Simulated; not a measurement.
# Sn2As4Zn2, r2SCAN: a self-consistent calculation at fixed positions

Program: an electronic-structure code (development build), plane waves with its own PAW datasets. The cell is strained, with displaced atoms. It was generated, and needn't be a real material.

## Input

Lengths are in Å, energies in eV and positions fractional. Keys for the starting density, mixing and convergence are left out.

```yaml
crystal:
  lattice:
    - [-0.033967, 5.882446, 0.057384]
    - [5.875915, -0.033967, 0.009858]
    - [2.911116, 2.866856, -5.793072]
  atoms:
    - { symbol: Sn, position: [0.512118, 0.503314, 0.984246] }
    - { symbol: Sn, position: [0.250913, 0.735457, 0.495855] }
    - { symbol: As, position: [0.37888, 0.33812, 0.743187] }
    - { symbol: As, position: [0.622371, 0.099745, 0.264895] }
    - { symbol: As, position: [0.880005, 0.87517, 0.749054] }
    - { symbol: As, position: [0.143102, 0.636094, 0.241509] }
    - { symbol: Zn, position: [0.996268, 0.985843, 0.003654] }
    - { symbol: Zn, position: [0.750507, 0.24328, 0.525672] }
kpoints:
  mp_grid: { grid: [4, 4, 3], shift: [0.0, 0.5, 0.5] }
magnetization:
  spin_polarized: false
scf:
  occupations: { method: gaussian, width: 0.0434 }
  lower_state_search: "off"
hamiltonian:
  pseudopotentials: { kind: paw }
  xc: r2scan
basis:
  ecutwfc: 500
```

## Result

- Free energy: -38188.3619 eV per cell, -4773.5452 eV per atom (its zero depends on the PAW datasets)
- Energy extrapolated to zero smearing: -38188.3619 eV per cell
- Valence electrons: 112
- k-points at the start of the run: 24
- Spin: not polarised

Electrons near each atom are the smooth valence density's integral over a sphere (radii in Å: Sn 1.40, As 1.40, Zn 1.40). The spheres may overlap, only waves up to 11 Å⁻¹ are summed, and the values aren't ionic charges.

| Atom | Electrons |
|---|---|
| Sn 1 | 12.33 |
| Sn 2 | 12.45 |
| As 3 | 14.21 |
| As 4 | 14.18 |
| As 5 | 14.27 |
| As 6 | 14.30 |
| Zn 7 | 11.32 |
| Zn 8 | 11.30 |

Long-wave Fourier components of the smooth valence density, as the integral over the cell of the density times exp(-iG·r), in electrons:

| h k l | d, Å | Re | Im |
|---|---|---|---|
| 0 0 1 | 5.826 | -1.10 | 2.31 |
| 1 0 0 | 5.292 | -2.04 | -0.94 |
| 0 1 0 | 5.254 | 2.91 | 2.26 |
| 0 1 1 | 5.239 | 4.59 | 1.03 |
| 1 0 1 | 5.209 | -2.19 | 0.94 |
| 1 -1 0 | 4.181 | -0.26 | -0.95 |
| 1 1 1 | 4.133 | 0.33 | -2.26 |
| 1 -1 -1 | 3.415 | 30.5 | -45.1 |
| 1 1 0 | 3.397 | 33.9 | 44.3 |
| 1 -1 1 | 3.378 | 40.5 | 40.0 |
| 1 1 2 | 3.345 | 36.9 | -42.5 |
| 1 0 -1 | 3.271 | 4.22 | -0.04 |
| 0 1 -1 | 3.245 | -5.30 | 3.03 |
| 0 1 2 | 3.235 | -5.46 | 1.28 |

This state isn't known to be the ground state.
